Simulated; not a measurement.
# Li4Ge2Te2O12, r2SCAN: a self-consistent calculation at fixed positions

Program: an electronic-structure code (development build), plane waves with its own PAW datasets. The cell is strained, with displaced atoms. It was generated, and needn't be a real material.

## Input

Lengths are in Å, energies in eV and positions fractional. Keys for the starting density, mixing and convergence are left out.

```yaml
crystal:
  lattice:
    - [7.478988, 4.29001, 0.00725]
    - [-2.505873, 4.312314, -0.007313]
    - [0.013403, -2.875214, 4.763507]
  atoms:
    - { symbol: Li, position: [0.154521, 0.466785, 0.91613] }
    - { symbol: Li, position: [0.64479, 0.952173, 0.924073] }
    - { symbol: Li, position: [0.027872, 0.051386, 0.087486] }
    - { symbol: Li, position: [0.502452, 0.532989, 0.096668] }
    - { symbol: Ge, position: [0.250905, 0.719335, 0.514889] }
    - { symbol: Ge, position: [0.747821, 0.263132, 0.519264] }
    - { symbol: Te, position: [0.419321, 0.230014, 0.487704] }
    - { symbol: Te, position: [0.912451, 0.718904, 0.482495] }
    - { symbol: O, position: [0.430657, 0.027425, 0.710564] }
    - { symbol: O, position: [0.935437, 0.551868, 0.724394] }
    - { symbol: O, position: [0.121456, 0.023983, 0.752757] }
    - { symbol: O, position: [0.622294, 0.498394, 0.72458] }
    - { symbol: O, position: [0.302996, 0.563404, 0.738347] }
    - { symbol: O, position: [0.810416, 0.024991, 0.725921] }
    - { symbol: O, position: [0.066914, 0.517643, 0.297413] }
    - { symbol: O, position: [0.555102, 0.011891, 0.283144] }
    - { symbol: O, position: [0.354819, 0.467917, 0.283951] }
    - { symbol: O, position: [0.862925, 0.960255, 0.279003] }
    - { symbol: O, position: [0.23152, 0.957161, 0.283012] }
    - { symbol: O, position: [0.727036, 0.455304, 0.280406] }
kpoints:
  mp_grid: { grid: [2, 4, 4], shift: [0.5, 0.0, 0.5] }
magnetization:
  spin_polarized: false
scf:
  occupations: { method: gaussian, width: 0.0142 }
  lower_state_search: "off"
hamiltonian:
  pseudopotentials: { kind: paw }
  xc: r2scan
basis:
  ecutwfc: 500
```

## Result

- Free energy: -30240.3375 eV per cell, -1512.0169 eV per atom (its zero depends on the PAW datasets)
- Energy extrapolated to zero smearing: -30240.3375 eV per cell
- Valence electrons: 144
- k-points at the start of the run: 16
- Spin: not polarised

Electrons near each atom are the smooth valence density's integral over a sphere (radii in Å: Li 1.40, Ge 1.40, Te 1.40, O 0.95). The spheres may overlap, only waves up to 11 Å⁻¹ are summed, and the values aren't ionic charges.

| Atom | Electrons |
|---|---|
| Li 1 | 3.25 |
| Li 2 | 3.07 |
| Li 3 | 3.17 |
| Li 4 | 3.07 |
| Ge 5 | 15.33 |
| Ge 6 | 14.51 |
| Te 7 | 15.38 |
| Te 8 | 15.50 |
| O 9 | 5.84 |
| O 10 | 5.88 |
| O 11 | 5.70 |
| O 12 | 5.83 |
| O 13 | 5.85 |
| O 14 | 5.80 |
| O 15 | 5.94 |
| O 16 | 5.89 |
| O 17 | 5.86 |
| O 18 | 5.76 |
| O 19 | 5.84 |
| O 20 | 5.89 |

Long-wave Fourier components of the smooth valence density, as its integral over the cell times exp(-iG·r), in electrons:

| h k l | d, Å | Re | Im |
|---|---|---|---|
| 1 0 0 | 8.258 | -0.40 | -0.89 |
| 0 0 1 | 4.761 | -50.3 | 0.45 |
| 1 0 -1 | 4.759 | 1.37 | -1.50 |
| 0 1 -1 | 4.423 | 4.73 | -0.13 |
| 0 1 0 | 4.413 | -3.27 | 1.21 |
| 1 -1 0 | 4.138 | -13.3 | -18.9 |
| 2 0 0 | 4.129 | -13.2 | 19.0 |
| 1 1 -1 | 4.125 | -10.2 | -22.0 |
| 1 -1 1 | 3.707 | 15.4 | 20.9 |
| 1 0 1 | 3.691 | 0.65 | -0.51 |
| 2 0 -1 | 3.688 | 12.8 | -21.3 |
| 1 1 0 | 3.685 | 10.2 | 21.8 |
| 2 -1 0 | 3.248 | 6.21 | 1.48 |
| 2 1 -1 | 3.232 | -1.39 | 0.31 |

This state isn't known to be the ground state.
